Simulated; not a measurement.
# NiN2C2S2, PBE: a self-consistent calculation at fixed positions

Program: an electronic-structure code (development build), plane waves with its own PAW datasets. The cell is a known structure type with other elements put in, at an estimated volume. It was generated, and needn't be a real material.

## Input

Lengths are in Å, energies in eV and positions fractional. Keys for the starting density, mixing and convergence are left out.

```yaml
crystal:
  lattice:
    - [0.0, 3.713723, 0.0]
    - [5.313115, -1.856861, 0.0]
    - [1.740053, 0.0, -5.896937]
  atoms:
    - { symbol: Ni, position: [0.0, 0.0, 0.0] }
    - { symbol: "N", position: [0.86201, 0.72402, 0.82944] }
    - { symbol: "N", position: [0.13799, 0.27598, 0.17056] }
    - { symbol: C, position: [0.7618, 0.5236, 0.7829] }
    - { symbol: C, position: [0.2382, 0.4764, 0.2171] }
    - { symbol: S, position: [0.6218, 0.2436, 0.739] }
    - { symbol: S, position: [0.3782, 0.7564, 0.261] }
kpoints:
  mp_grid: { grid: [5, 4, 3], shift: [0.0, 0.5, 0.5] }
magnetization:
  spin_polarized: false
scf:
  occupations: { method: methfessel_paxton, width: 0.0175 }
  lower_state_search: "off"
hamiltonian:
  pseudopotentials: { kind: paw }
  xc: pbe
basis:
  ecutwfc: 420
```

## Result

- Free energy: -8911.3154 eV per cell, -1273.0451 eV per atom (its zero depends on the PAW datasets)
- Energy extrapolated to zero smearing: -8911.3155 eV per cell
- Valence electrons: 48
- k-points at the start of the run: 30
- Spin: not polarised

Electrons near each atom are the smooth valence density's integral over a sphere (radii in Å: Ni 1.38, N 1.02, C 1.06, S 1.32). The spheres may overlap, only waves up to 11 Å⁻¹ are summed, and the values aren't ionic charges.

| Atom | Electrons |
|---|---|
| Ni 1 | 17.48 |
| N 2 | 5.30 |
| N 3 | 5.30 |
| C 4 | 4.91 |
| C 5 | 4.91 |
| S 6 | 5.74 |
| S 7 | 5.74 |

Long-wave Fourier components of the smooth valence density, as its integral over the cell times exp(-iG·r), in electrons:

| h k l | d, Å | Re | Im |
|---|---|---|---|
| 0 0 1 | 5.897 | 21.5 | 0.00 |
| 0 1 0 | 5.096 | 8.67 | 0.00 |
| 0 1 1 | 4.544 | 13.8 | 0.00 |
| 1 0 0 | 3.489 | 15.1 | 0.00 |
| 1 -1 0 | 3.489 | 15.1 | 0.00 |
| 0 1 -1 | 3.408 | 13.6 | 0.00 |
| 1 0 1 | 3.139 | 3.25 | 0.00 |
| 1 -1 -1 | 3.139 | 3.25 | 0.00 |
| 0 0 2 | 2.949 | 0.99 | 0.00 |
| 0 1 2 | 2.938 | 11.4 | 0.00 |
| 1 0 -1 | 2.883 | 27.3 | 0.00 |
| 1 -1 1 | 2.883 | 27.3 | 0.00 |
| 0 2 1 | 2.625 | 14.1 | 0.00 |
| 0 2 0 | 2.548 | 6.55 | 0.00 |

This state isn't known to be the ground state.
